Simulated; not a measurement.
# Sn2As4S11SeK4, r2SCAN: a self-consistent calculation at fixed positions

Program: an electronic-structure code (development build), plane waves with its own PAW datasets. The cell is a crystal's, with a point defect. It was generated, and needn't be a real material.

## Input

Lengths are in Å, energies in eV and positions fractional. Keys for the starting density, mixing and convergence are left out.

```yaml
crystal:
  lattice:
    - [3.485251, 6.150344, -7.519379]
    - [-3.338007, 5.945552, -0.09672]
    - [3.545826, 5.945757, 7.382419]
  atoms:
    - { symbol: Sn, position: [0.980054, 0.992124, 0.002444] }
    - { symbol: Sn, position: [0.511639, 0.957503, 0.511481] }
    - { symbol: As, position: [0.142119, 0.305906, 0.203631] }
    - { symbol: As, position: [0.626768, 0.327373, 0.723222] }
    - { symbol: As, position: [0.370082, 0.697401, 0.296631] }
    - { symbol: As, position: [0.851361, 0.658706, 0.798475] }
    - { symbol: S, position: [0.420727, 0.24096, 0.652218] }
    - { symbol: S, position: [0.962343, 0.239579, 0.137348] }
    - { symbol: S, position: [0.196233, 0.129615, 0.401971] }
    - { symbol: S, position: [0.687531, 0.109149, 0.961302] }
    - { symbol: S, position: [0.499976, 0.671515, 0.743391] }
    - { symbol: S, position: [0.990098, 0.631203, 0.236983] }
    - { symbol: Se, position: [0.053485, 0.751311, 0.860864] }
    - { symbol: S, position: [0.521114, 0.794037, 0.351974] }
    - { symbol: S, position: [0.310963, 0.925847, 0.034018] }
    - { symbol: S, position: [0.772, 0.884632, 0.558922] }
    - { symbol: S, position: [0.987616, 0.373882, 0.744038] }
    - { symbol: S, position: [0.488764, 0.361805, 0.297745] }
    - { symbol: K, position: [0.389413, 0.314872, 0.98841] }
    - { symbol: K, position: [0.873307, 0.303277, 0.466705] }
    - { symbol: K, position: [0.115335, 0.678682, 0.522022] }
    - { symbol: K, position: [0.637758, 0.650913, 0.014005] }
kpoints:
  mp_grid: { grid: [2, 3, 2], shift: [0.0, 0.0, 0.5] }
magnetization:
  spin_polarized: false
scf:
  occupations: { method: fermi_dirac }
  lower_state_search: "off"
hamiltonian:
  pseudopotentials: { kind: paw }
  xc: r2scan
total_charge: 1
basis:
  ecutwfc: 500
```

## Result

- Free energy: -53162.5632 eV per cell, -2416.4801 eV per atom (its zero depends on the PAW datasets)
- Energy extrapolated to zero smearing: -53162.4495 eV per cell
- Valence electrons: 205
- k-points at the start of the run: 6
- Spin: not polarised

Electrons near each atom are the smooth valence density's integral over a sphere (radii in Å: Sn 1.40, As 1.40, S 1.32, Se 1.40, K 1.40). The spheres may overlap, only waves up to 11 Å⁻¹ are summed, and the values aren't ionic charges.

| Atom | Electrons |
|---|---|
| Sn 1 | 12.04 |
| Sn 2 | 12.23 |
| As 3 | 14.70 |
| As 4 | 13.91 |
| As 5 | 14.39 |
| As 6 | 14.07 |
| S 7 | 5.13 |
| S 8 | 5.40 |
| S 9 | 5.75 |
| S 10 | 5.27 |
| S 11 | 5.29 |
| S 12 | 5.22 |
| Se 13 | 15.02 |
| S 14 | 5.72 |
| S 15 | 5.11 |
| S 16 | 5.31 |
| S 17 | 5.28 |
| S 18 | 5.33 |
| K 19 | 7.84 |
| K 20 | 7.81 |
| K 21 | 7.81 |
| K 22 | 7.84 |

Long-wave Fourier components of the smooth valence density, as its integral over the cell times exp(-iG·r), in electrons:

| h k l | d, Å | Re | Im |
|---|---|---|---|
| 1 0 0 | 9.398 | 5.72 | -0.99 |
| 0 0 1 | 9.342 | 8.57 | 7.20 |
| 1 0 -1 | 7.449 | 63.3 | -3.22 |
| 1 1 0 | 6.264 | -2.57 | 2.40 |
| 0 1 1 | 6.132 | -10.7 | -3.13 |
| 1 0 1 | 6.026 | -11.4 | 4.45 |
| 1 1 1 | 5.993 | -16.4 | 9.80 |
| 0 1 0 | 5.873 | -7.12 | 10.7 |
| 2 1 0 | 4.734 | -6.15 | 11.0 |
| 2 0 0 | 4.699 | 38.5 | -2.79 |
| 0 0 2 | 4.671 | -4.75 | 13.3 |
| 1 1 -1 | 4.660 | 37.3 | 6.49 |
| 0 1 2 | 4.607 | 14.5 | -0.54 |
| 2 0 -1 | 4.601 | -3.89 | -6.62 |

This state isn't known to be the ground state.
